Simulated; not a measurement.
# Cd2Lu4S8, a composed functional: a self-consistent calculation at fixed positions

Program: an electronic-structure code (development build), plane waves with its own PAW datasets. The cell is a known structure type with other elements put in, at an estimated volume. It was generated, and needn't be a real material.

## Input

Lengths are in Å, energies in eV and positions fractional. Keys for the starting density, mixing and convergence are left out.

```yaml
crystal:
  lattice:
    - [0.0, 5.599789, 5.599789]
    - [5.599789, 0.0, 5.599789]
    - [5.599789, 5.599789, 0.0]
  atoms:
    - { symbol: Cd, position: [0.125, 0.125, 0.125] }
    - { symbol: Cd, position: [0.875, 0.875, 0.875] }
    - { symbol: Lu, position: [0.5, 0.5, 0.5] }
    - { symbol: Lu, position: [0.0, 0.5, 0.5] }
    - { symbol: Lu, position: [0.5, 0.5, 0.0] }
    - { symbol: Lu, position: [0.5, 0.0, 0.5] }
    - { symbol: S, position: [0.2591, 0.2591, 0.2591] }
    - { symbol: S, position: [0.2773, 0.7409, 0.7409] }
    - { symbol: S, position: [0.2591, 0.2591, 0.7227] }
    - { symbol: S, position: [0.7409, 0.2773, 0.7409] }
    - { symbol: S, position: [0.7227, 0.2591, 0.2591] }
    - { symbol: S, position: [0.7409, 0.7409, 0.7409] }
    - { symbol: S, position: [0.2591, 0.7227, 0.2591] }
    - { symbol: S, position: [0.7409, 0.7409, 0.2773] }
kpoints:
  mp_grid: { grid: [3, 3, 3], shift: [0.0, 0.0, 0.0] }
magnetization:
  spin_polarized: false
scf:
  occupations: { method: fermi_dirac, width: 0.0224 }
  lower_state_search: "off"
hamiltonian:
  pseudopotentials: { kind: paw }
  xc: { exchange: r2scan, correlation: pbe }
basis:
  ecutwfc: 500
```

## Result

- Free energy: -82776.6187 eV per cell, -5912.6156 eV per atom (its zero depends on the PAW datasets)
- Energy extrapolated to zero smearing: -82776.6187 eV per cell
- Valence electrons: 188
- k-points at the start of the run: 4
- Spin: not polarised

Electrons near each atom are the smooth valence density's integral over a sphere (radii in Å: Cd 1.40, Lu 1.40, S 1.32). The spheres may overlap, only waves up to 11 Å⁻¹ are summed, and the values aren't ionic charges.

| Atom | Electrons |
|---|---|
| Cd 1 | 18.58 |
| Cd 2 | 18.58 |
| Lu 3 | 22.78 |
| Lu 4 | 22.78 |
| Lu 5 | 22.78 |
| Lu 6 | 22.78 |
| S 7 | 5.46 |
| S 8 | 5.46 |
| S 9 | 5.46 |
| S 10 | 5.46 |
| S 11 | 5.46 |
| S 12 | 5.46 |
| S 13 | 5.46 |
| S 14 | 5.46 |

Long-wave Fourier components of the smooth valence density, as its integral over the cell times exp(-iG·r), in electrons:

| h k l | d, Å | Re | Im |
|---|---|---|---|
| 0 1 0 | 6.466 | -23.0 | 0.00 |
| 1 0 0 | 6.466 | -23.0 | 0.00 |
| 1 1 1 | 6.466 | 23.0 | 0.00 |
| 0 0 1 | 6.466 | -23.0 | 0.00 |
| 1 2 1 | 3.960 | -31.4 | 0.00 |
| 2 1 1 | 3.960 | -31.4 | 0.00 |
| 0 1 -1 | 3.960 | 31.4 | 0.00 |
| 1 0 -1 | 3.960 | 31.4 | 0.00 |
| 1 1 2 | 3.960 | -31.4 | 0.00 |
| 1 -1 0 | 3.960 | 31.4 | 0.00 |
| 0 2 1 | 3.377 | -56.1 | 0.00 |
| 1 2 0 | 3.377 | -56.1 | 0.00 |
| 1 2 2 | 3.377 | -56.1 | 0.00 |
| 2 0 1 | 3.377 | -56.1 | 0.00 |

This state isn't known to be the ground state.
